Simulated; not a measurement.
# Cs2Cl6Sn3Ba2Ag4S8, a composed functional: a self-consistent calculation at fixed positions

Program: an electronic-structure code (development build), plane waves with its own PAW datasets. The cell is a stack of two films. It was generated, and needn't be a real material.

## Input

Lengths are in Å, energies in eV and positions fractional. Keys for the starting density, mixing and convergence are left out.

```yaml
crystal:
  lattice:
    - [7.04986, 0.022307, -0.016353]
    - [-3.148273, -6.333523, 0.03434]
    - [-0.039808, -0.07378, 16.542907]
  atoms:
    - { symbol: Cs, position: [0.218307, 0.804412, 0.301069] }
    - { symbol: Cs, position: [0.537946, 0.495522, 0.100355] }
    - { symbol: Cl, position: [0.712493, 0.306483, 0.294091] }
    - { symbol: Cl, position: [0.027997, 0.464912, 0.106631] }
    - { symbol: Cl, position: [0.035987, 0.006019, 0.109196] }
    - { symbol: Cl, position: [0.697996, 0.836776, 0.290968] }
    - { symbol: Cl, position: [0.196464, 0.31585, 0.29675] }
    - { symbol: Cl, position: [0.578182, 0.004184, 0.107458] }
    - { symbol: Sn, position: [0.862479, 0.134518, 0.191792] }
    - { symbol: Ba, position: [0.112187, 0.81145, 0.526176] }
    - { symbol: Ba, position: [0.71152, 0.255616, 0.805592] }
    - { symbol: Sn, position: [0.419146, 0.540389, 0.668527] }
    - { symbol: Sn, position: [0.989893, 0.946655, 0.946493] }
    - { symbol: Ag, position: [0.72133, 0.226725, 0.582993] }
    - { symbol: Ag, position: [0.317881, 0.610604, 0.867445] }
    - { symbol: Ag, position: [0.501845, 0.431662, 0.471035] }
    - { symbol: Ag, position: [0.075703, 0.862632, 0.755664] }
    - { symbol: S, position: [0.446455, 0.926991, 0.674815] }
    - { symbol: S, position: [0.023652, 0.338677, 0.955145] }
    - { symbol: S, position: [0.650238, 0.909629, 0.488684] }
    - { symbol: S, position: [0.244964, 0.321328, 0.770787] }
    - { symbol: S, position: [0.803057, 0.558703, 0.66678] }
    - { symbol: S, position: [0.373231, 0.94693, 0.94134] }
    - { symbol: S, position: [0.204574, 0.365864, 0.559673] }
    - { symbol: S, position: [0.793524, 0.763215, 0.844131] }
kpoints:
  mp_grid: { grid: [3, 3, 1], shift: [0.5, 0.0, 0.5] }
magnetization:
  spin_polarized: false
scf:
  occupations: { method: fermi_dirac }
  lower_state_search: "off"
hamiltonian:
  pseudopotentials: { kind: paw }
  xc:
    exchange: { pbe: { weight: 1.0, kappa: 0.842, mu: 0.1267 } }
    correlation: pbe
total_charge: 1
basis:
  ecutwfc: 420
```

## Result

- Free energy: -84203.6774 eV per cell, -3368.1471 eV per atom (its zero depends on the PAW datasets)
- Energy extrapolated to zero smearing: -84203.5307 eV per cell
- Valence electrons: 245
- k-points at the start of the run: 5
- Spin: not polarised

Electrons near each atom are the smooth valence density's integral over a sphere (radii in Å: Cs 1.40, Cl 1.28, Sn 1.40, Ba 1.40, Ag 1.40, S 1.32). The spheres may overlap, only waves up to 11 Å⁻¹ are summed, and the values aren't ionic charges.

| Atom | Electrons |
|---|---|
| Cs 1 | 6.67 |
| Cs 2 | 6.67 |
| Cl 3 | 6.14 |
| Cl 4 | 6.17 |
| Cl 5 | 6.28 |
| Cl 6 | 6.17 |
| Cl 7 | 6.12 |
| Cl 8 | 6.26 |
| Sn 9 | 12.34 |
| Ba 10 | 7.27 |
| Ba 11 | 7.33 |
| Sn 12 | 12.36 |
| Sn 13 | 12.23 |
| Ag 14 | 17.92 |
| Ag 15 | 17.97 |
| Ag 16 | 17.84 |
| Ag 17 | 18.01 |
| S 18 | 5.17 |
| S 19 | 5.11 |
| S 20 | 5.01 |
| S 21 | 5.37 |
| S 22 | 5.26 |
| S 23 | 5.09 |
| S 24 | 5.31 |
| S 25 | 5.46 |

Long-wave Fourier components of the smooth valence density, as its integral over the cell times exp(-iG·r), in electrons:

| h k l | d, Å | Re | Im |
|---|---|---|---|
| 0 0 1 | 16.542 | -3.54 | 33.1 |
| 0 0 2 | 8.271 | -9.85 | -9.11 |
| 0 1 0 | 6.323 | -3.58 | -3.60 |
| 1 0 0 | 6.303 | -0.95 | -0.76 |
| 1 -1 0 | 6.008 | 6.05 | 12.6 |
| 0 1 1 | 5.924 | -1.49 | 5.26 |
| 1 0 -1 | 5.891 | 12.0 | -10.4 |
| 0 1 -1 | 5.889 | 42.9 | 27.1 |
| 1 0 1 | 5.889 | 53.5 | -15.0 |
| 1 -1 -1 | 5.663 | -13.3 | 17.7 |
| 1 -1 1 | 5.632 | 16.4 | 17.0 |
| 0 0 3 | 5.514 | -24.1 | 16.9 |
| 0 1 2 | 5.045 | -33.3 | -15.9 |
| 1 0 -2 | 5.014 | -41.0 | 3.64 |

This state isn't known to be the ground state.
